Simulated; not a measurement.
# Pd6Rb2Hf2Ag2, a composed functional: a self-consistent calculation at fixed positions

Program: an electronic-structure code (development build), plane waves with its own PAW datasets. The cell is a known structure type with other elements put in, at an estimated volume. It was generated, and needn't be a real material.

## Input

Lengths are in Å, energies in eV and positions fractional. Keys for the starting density, mixing and convergence are left out.

```yaml
crystal:
  lattice:
    - [7.973114, 0.0, 0.0]
    - [0.0, 3.736757, 0.0]
    - [-3.527415, 0.0, 8.96404]
  atoms:
    - { symbol: Pd, position: [0.09686, 0.75, 0.86516] }
    - { symbol: Pd, position: [0.90314, 0.25, 0.13484] }
    - { symbol: Rb, position: [0.74309, 0.25, 0.71155] }
    - { symbol: Rb, position: [0.25691, 0.75, 0.28845] }
    - { symbol: Pd, position: [0.45401, 0.25, 0.1274] }
    - { symbol: Pd, position: [0.54599, 0.75, 0.8726] }
    - { symbol: Hf, position: [0.69567, 0.75, 0.16492] }
    - { symbol: Hf, position: [0.30433, 0.25, 0.83508] }
    - { symbol: Pd, position: [0.73584, 0.75, 0.4349] }
    - { symbol: Pd, position: [0.26416, 0.25, 0.5651] }
    - { symbol: Ag, position: [0.07244, 0.75, 0.60204] }
    - { symbol: Ag, position: [0.92756, 0.25, 0.39796] }
kpoints:
  mp_grid: { grid: [3, 5, 2], shift: [0.5, 0.0, 0.5] }
magnetization:
  spin_polarized: false
scf:
  occupations: { method: gaussian, width: 0.0231 }
  lower_state_search: "off"
hamiltonian:
  pseudopotentials: { kind: paw }
  xc: { exchange: b88, correlation: pbe }
basis:
  ecutwfc: 420
```

## Result

- Free energy: -95232.5974 eV per cell, -7936.0498 eV per atom (its zero depends on the PAW datasets)
- Energy extrapolated to zero smearing: -95232.5974 eV per cell
- Valence electrons: 216
- k-points at the start of the run: 9
- Spin: not polarised

Electrons near each atom are the smooth valence density's integral over a sphere (radii in Å: Pd 1.40, Rb 1.40, Hf 1.40, Ag 1.40). The spheres may overlap, only waves up to 11 Å⁻¹ are summed, and the values aren't ionic charges.

| Atom | Electrons |
|---|---|
| Pd 1 | 17.41 |
| Pd 2 | 17.41 |
| Rb 3 | 7.52 |
| Rb 4 | 7.52 |
| Pd 5 | 17.39 |
| Pd 6 | 17.39 |
| Hf 7 | 24.19 |
| Hf 8 | 24.19 |
| Pd 9 | 17.46 |
| Pd 10 | 17.46 |
| Ag 11 | 18.49 |
| Ag 12 | 18.49 |

Long-wave Fourier components of the smooth valence density, as its integral over the cell times exp(-iG·r), in electrons:

| h k l | d, Å | Re | Im |
|---|---|---|---|
| 0 0 1 | 8.964 | 7.33 | 0.00 |
| 1 0 0 | 7.419 | 7.38 | 0.00 |
| 1 0 -1 | 7.143 | -88.6 | 0.00 |
| 1 0 1 | 4.902 | 18.5 | 0.00 |
| 1 0 -2 | 4.666 | -3.16 | 0.00 |
| 0 0 2 | 4.482 | -6.71 | 0.00 |
| 2 0 -1 | 3.981 | -1.72 | 0.00 |
| 2 0 0 | 3.710 | -17.8 | 0.00 |
| 2 0 -2 | 3.571 | 9.22 | 0.00 |
| 0 1 1 | 3.449 | -2.14 | 0.00 |
| 0 1 -1 | 3.449 | 2.14 | 0.00 |
| 1 1 0 | 3.337 | -31.2 | 0.00 |
| 1 -1 0 | 3.337 | 31.2 | 0.00 |
| 1 0 2 | 3.334 | 22.1 | 0.00 |

This state isn't known to be the ground state.
